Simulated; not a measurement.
# Zn13Fe2, PBE: a self-consistent calculation at fixed positions

Program: an electronic-structure code (development build), plane waves with its own PAW datasets. The system is an isolated atom, molecule or cluster in a periodic box.

## Input

Lengths are in Å, energies in eV and positions fractional. Keys for the starting density, mixing and convergence are left out.

```yaml
crystal:
  lattice:
    - [19.026382, 0.0, 0.0]
    - [0.0, 19.026382, 0.0]
    - [0.0, 0.0, 19.026382]
  atoms:
    - { symbol: Zn, position: [0.5, 0.5, 0.5] }
    - { symbol: Zn, position: [0.453662942, 0.420197999, 0.594998171] }
    - { symbol: Fe, position: [0.500055345, 0.614618895, 0.431053044], spin: 4 }
    - { symbol: Zn, position: [0.612696528, 0.545035656, 0.441085446] }
    - { symbol: Zn, position: [0.421626549, 0.614618895, 0.53426705] }
    - { symbol: Zn, position: [0.500110689, 0.5, 0.362106089] }
    - { symbol: Zn, position: [0.387414162, 0.545035656, 0.421020643] }
    - { symbol: Zn, position: [0.561571861, 0.614618895, 0.548572511] }
    - { symbol: Zn, position: [0.5, 0.340395998, 0.5] }
    - { symbol: Zn, position: [0.5, 0.729237789, 0.5] }
    - { symbol: Zn, position: [0.57848414, 0.614618895, 0.327839039] }
    - { symbol: Zn, position: [0.612696528, 0.684202133, 0.441085446] }
    - { symbol: Zn, position: [0.438538829, 0.614618895, 0.313533578] }
    - { symbol: Fe, position: [0.343197754, 0.614618895, 0.637481055], spin: 4 }
    - { symbol: Zn, position: [0.343253098, 0.5, 0.5685341] }
kpoints:
  mp_grid: { grid: [1, 1, 1], shift: [0.0, 0.0, 0.0] }
magnetization:
  spin_polarized: true
scf:
  occupations: { method: fermi_dirac }
hamiltonian:
  pseudopotentials: { kind: paw }
  xc: pbe
basis:
  ecutwfc: 420
```

## Result

- Free energy: -52092.5218 eV per cell, -3472.8348 eV per atom (its zero depends on the PAW datasets)
- Energy extrapolated to zero smearing: -52092.3435 eV per cell
- Valence electrons: 188
- k-points at the start of the run: 1
- Spin: collinear
- Total spin moment of the cell: about 6.6 μB

Electrons near each atom are the smooth valence density's integral over a sphere (radii in Å: Zn 1.40, Fe 1.40). The spheres may overlap, only waves up to 11 Å⁻¹ are summed, and the values aren't ionic charges. The spin moments are the program's own, from other spheres that don't overlap.

| Atom | Electrons | Spin moment, μB |
|---|---|---|
| Zn 1 | 11.34 | 0.02 |
| Zn 2 | 11.06 | 0.02 |
| Fe 3 | 15.86 | 2.43 |
| Zn 4 | 11.22 | 0.07 |
| Zn 5 | 11.32 | -0.03 |
| Zn 6 | 11.18 | 0.01 |
| Zn 7 | 11.17 | -0.01 |
| Zn 8 | 11.21 | 0.02 |
| Zn 9 | 10.91 | 0.00 |
| Zn 10 | 11.07 | 0.02 |
| Zn 11 | 11.16 | 0.04 |
| Zn 12 | 11.17 | 0.04 |
| Zn 13 | 11.07 | 0.02 |
| Fe 14 | 14.99 | 2.99 |
| Zn 15 | 11.03 | 0.00 |

Long-wave Fourier components of the smooth valence density, as its integral over the cell times exp(-iG·r), in electrons:

| h k l | d, Å | Re | Im |
|---|---|---|---|
| 0 0 1 | 19.026 | -154 | -21.6 |
| 0 1 0 | 19.026 | -141 | 65.6 |
| 1 0 0 | 19.026 | -160 | -18.7 |
| 0 1 1 | 13.454 | 130 | -33.9 |
| 0 1 -1 | 13.454 | 97.8 | -67.4 |
| 1 0 1 | 13.454 | 150 | 37.2 |
| 1 0 -1 | 13.454 | 113 | -11.3 |
| 1 1 0 | 13.454 | 118 | -34.0 |
| 1 -1 0 | 13.454 | 119 | 72.9 |
| 1 1 1 | 10.985 | -125 | 16.0 |
| 1 1 -1 | 10.985 | -63.2 | 37.9 |
| 1 -1 1 | 10.985 | -95.2 | -83.5 |
| 1 -1 -1 | 10.985 | -101 | -28.6 |
| 0 0 2 | 9.513 | 80.5 | 20.0 |

This state isn't known to be the ground state.
